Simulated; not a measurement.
# Re2Al2B2, PBE with spin-orbit coupling: a self-consistent calculation at fixed positions

Program: an electronic-structure code (development build), plane waves with its own PAW datasets. The cell is a known structure type with other elements put in, at an estimated volume. It was generated, and needn't be a real material.

## Input

Lengths are in Å, energies in eV and positions fractional. Keys for the starting density, mixing and convergence are left out.

```yaml
crystal:
  lattice:
    - [3.119628, 0.0, 0.0]
    - [1.559814, -6.788827, 0.0]
    - [0.0, 0.0, -3.017224]
  atoms:
    - { symbol: Re, position: [0.41052, 0.17896, 0.75] }
    - { symbol: Re, position: [0.58948, 0.82104, 0.25] }
    - { symbol: Al, position: [0.19849, 0.60302, 0.75] }
    - { symbol: Al, position: [0.80151, 0.39698, 0.25] }
    - { symbol: B, position: [0.9662, 0.0676, 0.25] }
    - { symbol: B, position: [0.0338, 0.9324, 0.75] }
kpoints:
  mp_grid: { grid: [6, 3, 6], shift: [0.5, 0.0, 0.5] }
magnetization:
  noncollinear: true
  spin_orbit: true
scf:
  occupations: { method: fermi_dirac, width: 0.0174 }
hamiltonian:
  pseudopotentials: { kind: paw_fr }
  xc: pbe
basis:
  ecutwfc: 420
```

## Result

- Free energy: -23177.0051 eV per cell, -3862.8342 eV per atom (its zero depends on the PAW datasets)
- Energy extrapolated to zero smearing: -23177.0039 eV per cell
- Valence electrons: 42
- k-points at the start of the run: 27
- Spin: spinor wavefunctions, with every site's spin moment under 0.01 μB

Electrons near each atom are the smooth valence density's integral over a sphere (radii in Å: Re 1.40, Al 1.40, B 1.15). The spheres may overlap, only waves up to 11 Å⁻¹ are summed, and the values aren't ionic charges.

| Atom | Electrons |
|---|---|
| Re 1 | 14.18 |
| Re 2 | 14.18 |
| Al 3 | 2.82 |
| Al 4 | 2.82 |
| B 5 | 3.59 |
| B 6 | 3.59 |

Long-wave Fourier components of the smooth valence density, as its integral over the cell times exp(-iG·r), in electrons:

| h k l | d, Å | Re | Im |
|---|---|---|---|
| 0 1 0 | 6.789 | 12.5 | 0.00 |
| 0 2 0 | 3.394 | -9.12 | 0.00 |
| 1 0 0 | 3.040 | -11.0 | 0.00 |
| 1 1 0 | 3.040 | -11.0 | 0.00 |
| 0 1 1 | 2.757 | 12.1 | 0.00 |
| 0 1 -1 | 2.757 | -12.1 | 0.00 |
| 1 2 0 | 2.569 | 3.03 | 0.00 |
| 1 -1 0 | 2.569 | 3.03 | 0.00 |
| 0 3 0 | 2.263 | -10.3 | 0.00 |
| 0 2 1 | 2.255 | 7.52 | 0.00 |
| 0 2 -1 | 2.255 | -7.52 | 0.00 |
| 1 0 1 | 2.142 | 5.66 | 0.00 |
| 1 0 -1 | 2.142 | -5.66 | 0.00 |
| 1 1 1 | 2.142 | -5.66 | 0.00 |

This state isn't known to be the ground state.
